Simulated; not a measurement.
# CdTiO3, r2SCAN +U: a self-consistent calculation at fixed positions

Program: an electronic-structure code (development build), plane waves with its own PAW datasets. The cell is strained, with displaced atoms. It was generated, and needn't be a real material.

## Input

Lengths are in Å, energies in eV and positions fractional. Keys for the starting density, mixing and convergence are left out.

```yaml
crystal:
  lattice:
    - [3.642607, -0.075607, 0.100373]
    - [-0.075607, 3.769377, -0.00528]
    - [0.100373, -0.00528, 3.699926]
  atoms:
    - { symbol: Cd, position: [0.981886, 0.01981, 0.0375] }
    - { symbol: Ti, position: [0.509685, 0.514067, 0.478139], spin: 1.0 }
    - { symbol: O, position: [0.008233, 0.937904, 0.503323] }
    - { symbol: O, position: [0.435326, 0.032783, 0.963586] }
    - { symbol: O, position: [0.990403, 0.491169, 0.0512] }
kpoints:
  mp_grid: { grid: [5, 5, 5], shift: [0.0, 0.0, 0.0] }
magnetization:
  spin_polarized: true
scf:
  occupations: { method: cold, width: 0.064 }
hamiltonian:
  pseudopotentials: { kind: paw }
  xc: r2scan
  hubbard:
    projectors: all-electron-ortho-atomic
    sites: [{ species: Ti, l: d, u: 7.46, j: 0.46 }]
basis:
  ecutwfc: 500
```

## Result

- Free energy: -12466.9309 eV per cell, -2493.3862 eV per atom (its zero depends on the PAW datasets)
- Energy extrapolated to zero smearing: -12466.9313 eV per cell
- Valence electrons: 50
- k-points at the start of the run: 63
- Spin: collinear
- Total spin moment of the cell: about 2.0 μB

Electrons near each atom are the smooth valence density's integral over a sphere (radii in Å: Cd 1.40, Ti 1.40, O 0.95). The spheres may overlap, only waves up to 11 Å⁻¹ are summed, and the values aren't ionic charges. The spin moments are the program's own, from other spheres that don't overlap.

| Atom | Electrons | Spin moment, μB |
|---|---|---|
| Cd 1 | 21.35 | 0.00 |
| Ti 2 | 10.48 | 1.55 |
| O 3 | 5.90 | 0.01 |
| O 4 | 5.99 | 0.01 |
| O 5 | 5.92 | 0.01 |

Eigenvalues of the Hubbard occupation matrices (spin up; spin down):

- Ti 2 3d: 0.04 0.05 0.06 0.99 1.00; 0.03 0.03 0.04 0.04 0.06

Long-wave Fourier components of the smooth valence density, as the integral over the cell of the density times exp(-iG·r), in electrons:

| h k l | d, Å | Re | Im |
|---|---|---|---|
| 0 1 0 | 3.767 | 11.1 | -0.49 |
| 0 0 1 | 3.696 | 10.9 | -4.99 |
| 1 0 0 | 3.636 | 11.9 | 0.29 |
| 1 -1 0 | 2.671 | 14.7 | -1.12 |
| 1 0 1 | 2.666 | 15.3 | -4.21 |
| 0 1 -1 | 2.640 | 14.5 | -5.12 |
| 0 1 1 | 2.637 | 14.1 | -4.25 |
| 1 1 0 | 2.565 | 14.0 | -0.99 |
| 1 0 -1 | 2.524 | 12.9 | 3.70 |
| 1 -1 1 | 2.208 | -3.85 | -0.82 |
| 1 1 1 | 2.145 | -5.15 | -4.12 |
| 1 -1 -1 | 2.124 | -5.69 | 4.15 |
| 1 1 -1 | 2.071 | -4.66 | 1.23 |
| 0 2 0 | 1.883 | 20.3 | -1.77 |

This state isn't known to be the ground state.
